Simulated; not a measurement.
# Si2Ir2Nd, PBE +U: a self-consistent calculation at fixed positions

Program: an electronic-structure code (development build), plane waves with its own PAW datasets. The cell is strained, with displaced atoms. It was generated, and needn't be a real material.

## Input

Lengths are in Å, energies in eV and positions fractional. Keys for the starting density, mixing and convergence are left out.

```yaml
crystal:
  lattice:
    - [0.050668, 4.141368, -0.007353]
    - [4.038433, 0.050668, 0.007513]
    - [2.03525, 2.105122, -5.037025]
  atoms:
    - { symbol: Si, position: [0.412887, 0.449826, 0.242202] }
    - { symbol: Si, position: [0.613322, 0.621169, 0.702595] }
    - { symbol: Ir, position: [0.704581, 0.269211, 0.473981] }
    - { symbol: Ir, position: [0.253249, 0.778429, 0.448555] }
    - { symbol: Nd, position: [0.034772, 0.050563, 0.957999] }
kpoints:
  mp_grid: { grid: [5, 5, 4], shift: [0.0, 0.5, 0.0] }
magnetization:
  spin_polarized: true
scf:
  occupations: { method: fermi_dirac }
hamiltonian:
  pseudopotentials: { kind: paw }
  xc: pbe
  hubbard:
    projectors: all-electron-ortho-atomic
    sites: [{ species: Nd, l: f, u_eff: 7.02 }]
basis:
  ecutwfc: 420
```

## Result

- Free energy: -32475.1895 eV per cell, -6495.0379 eV per atom (its zero depends on the PAW datasets)
- Energy extrapolated to zero smearing: -32475.1581 eV per cell
- Valence electrons: 56
- k-points at the start of the run: 51
- Spin: collinear
- Total spin moment of the cell: about 3.1 μB

Electrons near each atom are the smooth valence density's integral over a sphere (radii in Å: Si 1.40, Ir 1.40, Nd 1.40). The spheres may overlap, only waves up to 11 Å⁻¹ are summed, and the values aren't ionic charges. The spin moments are the program's own, from other spheres that don't overlap.

| Atom | Electrons | Spin moment, μB |
|---|---|---|
| Si 1 | 4.92 | 0.00 |
| Si 2 | 4.14 | 0.00 |
| Ir 3 | 16.54 | 0.00 |
| Ir 4 | 16.48 | 0.00 |
| Nd 5 | 11.53 | 3.00 |

Eigenvalues of the Hubbard occupation matrices (spin up; spin down):

- Nd 5 4f: 0.00 0.01 0.01 0.01 1.00 1.00 1.00; 0.00 0.00 0.00 0.00 0.01 0.01 0.01

Long-wave Fourier components of the smooth valence density, as the integral over the cell of the density times exp(-iG·r), in electrons:

| h k l | d, Å | Re | Im |
|---|---|---|---|
| 0 0 1 | 5.037 | -17.6 | -4.12 |
| 1 0 1 | 3.834 | 8.35 | 0.87 |
| 1 0 0 | 3.825 | 1.52 | -2.11 |
| 0 1 0 | 3.753 | 5.52 | -2.02 |
| 0 1 1 | 3.743 | 8.12 | -0.26 |
| 1 1 1 | 2.927 | -11.2 | -6.37 |
| 1 -1 0 | 2.856 | -10.2 | -4.42 |
| 1 0 2 | 2.613 | 6.41 | 1.98 |
| 1 0 -1 | 2.603 | 9.53 | -3.14 |
| 0 1 -1 | 2.587 | 3.45 | -2.49 |
| 0 1 2 | 2.577 | 4.19 | 0.44 |
| 1 1 0 | 2.531 | 20.9 | -2.91 |
| 1 1 2 | 2.531 | 18.9 | 7.46 |
| 0 0 2 | 2.518 | 17.3 | 9.64 |

This state isn't known to be the ground state. An open f shell has many self-consistent states, and a run often ends in a higher one.
